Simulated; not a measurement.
# Pb3C6Se6, r2SCAN: a self-consistent calculation at fixed positions

Program: an electronic-structure code (development build), plane waves with its own PAW datasets. The cell is a known structure type with other elements put in, at an estimated volume, with no exact symmetry. It was generated, and needn't be a real material.

## Input

Lengths are in Å, energies in eV and positions fractional. Keys for the starting density, mixing and convergence are left out.

```yaml
crystal:
  lattice:
    - [9.36417778, 0.04359794, 0.05617059]
    - [-4.6443265, 8.38898457, -0.09496279]
    - [0.02479801, -0.03409247, 4.22093394]
  atoms:
    - { symbol: Pb, position: [0.499528, 0.500021, 0.500166] }
    - { symbol: Pb, position: [0.999169, 0.499506, 0.504212] }
    - { symbol: Pb, position: [0.497093, 0.99837, 0.5078] }
    - { symbol: C, position: [0.910566, 0.822827, 0.000112] }
    - { symbol: C, position: [0.084812, 0.910295, 0.003164] }
    - { symbol: C, position: [0.174346, 0.088815, 0.000211] }
    - { symbol: C, position: [0.087258, 0.176934, 0.995804] }
    - { symbol: C, position: [0.912018, 0.090973, 0.995618] }
    - { symbol: C, position: [0.824933, 0.916743, 0.005027] }
    - { symbol: Se, position: [0.795769, 0.595025, 0.99537] }
    - { symbol: Se, position: [0.206856, 0.795756, 0.003504] }
    - { symbol: Se, position: [0.407756, 0.203129, 0.992144] }
    - { symbol: Se, position: [0.206374, 0.412989, 0.009754] }
    - { symbol: Se, position: [0.797631, 0.205429, 0.998339] }
    - { symbol: Se, position: [0.592483, 0.793981, 0.999174] }
kpoints:
  mp_grid: { grid: [3, 2, 4], shift: [0.0, 0.5, 0.5] }
magnetization:
  spin_polarized: false
scf:
  occupations: { method: fermi_dirac, width: 0.0427 }
  lower_state_search: "off"
hamiltonian:
  pseudopotentials: { kind: paw }
  xc: r2scan
basis:
  ecutwfc: 500
```

## Result

- Free energy: -70140.0280 eV per cell, -4676.0019 eV per atom (its zero depends on the PAW datasets)
- Energy extrapolated to zero smearing: -70140.0280 eV per cell
- Valence electrons: 162
- k-points at the start of the run: 12
- Spin: not polarised

Electrons near each atom are the smooth valence density's integral over a sphere (radii in Å: Pb 1.40, C 1.06, Se 1.40). The spheres may overlap, only waves up to 11 Å⁻¹ are summed, and the values aren't ionic charges.

| Atom | Electrons |
|---|---|
| Pb 1 | 11.76 |
| Pb 2 | 11.78 |
| Pb 3 | 11.76 |
| C 4 | 4.36 |
| C 5 | 4.30 |
| C 6 | 4.31 |
| C 7 | 4.35 |
| C 8 | 4.40 |
| C 9 | 4.31 |
| Se 10 | 15.18 |
| Se 11 | 15.16 |
| Se 12 | 15.17 |
| Se 13 | 15.10 |
| Se 14 | 15.24 |
| Se 15 | 15.18 |

Long-wave Fourier components of the smooth valence density, as its integral over the cell times exp(-iG·r), in electrons:

| h k l | d, Å | Re | Im |
|---|---|---|---|
| 0 1 0 | 8.410 | -5.12 | 0.65 |
| 1 0 0 | 8.214 | -4.96 | -0.24 |
| 1 -1 0 | 8.149 | -4.72 | 0.46 |
| 1 1 0 | 4.830 | -19.3 | -0.32 |
| 1 -2 0 | 4.791 | -19.4 | -1.07 |
| 2 -1 0 | 4.682 | -19.3 | 1.21 |
| 0 0 1 | 4.220 | 66.2 | 0.89 |
| 0 2 0 | 4.205 | -1.83 | -0.64 |
| 2 0 0 | 4.107 | -2.12 | 1.46 |
| 2 -2 0 | 4.074 | -1.34 | -0.31 |
| 0 1 -1 | 3.797 | 13.5 | -0.25 |
| 1 -1 1 | 3.776 | 15.5 | 0.04 |
| 1 0 1 | 3.758 | 12.9 | -0.74 |
| 1 0 -1 | 3.750 | 15.0 | 1.01 |

This state isn't known to be the ground state.
